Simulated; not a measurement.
# CaTl, a composed functional: a self-consistent calculation at fixed positions

Program: an electronic-structure code (development build), plane waves with its own PAW datasets. The cell matches entry 9008809 of the Crystallography Open Database, at 0.989 times its volume per atom.

## Input

Lengths are in Å, energies in eV and positions fractional. Keys for the starting density, mixing and convergence are left out.

```yaml
crystal:
  lattice:
    - [3.832302, 0.0, 0.0]
    - [0.0, 3.832302, 0.0]
    - [0.0, 0.0, 3.832302]
  atoms:
    - { symbol: Ca, position: [0.0, 0.0, 0.0] }
    - { symbol: Tl, position: [0.5, 0.5, 0.5] }
kpoints:
  mp_grid: { grid: [5, 5, 5], shift: [0.5, 0.5, 0.5] }
magnetization:
  spin_polarized: false
scf:
  occupations: { method: fermi_dirac }
  lower_state_search: "off"
hamiltonian:
  pseudopotentials: { kind: paw }
  xc: { exchange: r2scan, correlation: pbe }
basis:
  ecutwfc: 500
```

## Result

- Free energy: -13279.4183 eV per cell, -6639.7092 eV per atom (its zero depends on the PAW datasets)
- Energy extrapolated to zero smearing: -13279.3998 eV per cell
- Valence electrons: 23
- k-points at the start of the run: 10
- Spin: not polarised

Electrons near each atom are the smooth valence density's integral over a sphere (radii in Å: Ca 1.40, Tl 1.40). The spheres may overlap, only waves up to 11 Å⁻¹ are summed, and the values aren't ionic charges.

| Atom | Electrons |
|---|---|
| Ca 1 | 8.39 |
| Tl 2 | 11.35 |

Long-wave Fourier components of the smooth valence density, as its integral over the cell times exp(-iG·r), in electrons:

| h k l | d, Å | Re | Im |
|---|---|---|---|
| 0 0 1 | 3.832 | -2.05 | 0.00 |
| 0 1 0 | 3.832 | -2.05 | 0.00 |
| 1 0 0 | 3.832 | -2.05 | 0.00 |
| 0 1 1 | 2.710 | 11.2 | 0.00 |
| 0 1 -1 | 2.710 | 11.2 | 0.00 |
| 1 0 1 | 2.710 | 11.2 | 0.00 |
| 1 0 -1 | 2.710 | 11.2 | 0.00 |
| 1 1 0 | 2.710 | 11.2 | 0.00 |
| 1 -1 0 | 2.710 | 11.2 | 0.00 |
| 1 1 1 | 2.213 | -0.31 | 0.00 |
| 1 1 -1 | 2.213 | -0.31 | 0.00 |
| 1 -1 1 | 2.213 | -0.31 | 0.00 |
| 1 -1 -1 | 2.213 | -0.31 | 0.00 |
| 0 0 2 | 1.916 | 6.87 | 0.00 |

This state isn't known to be the ground state.
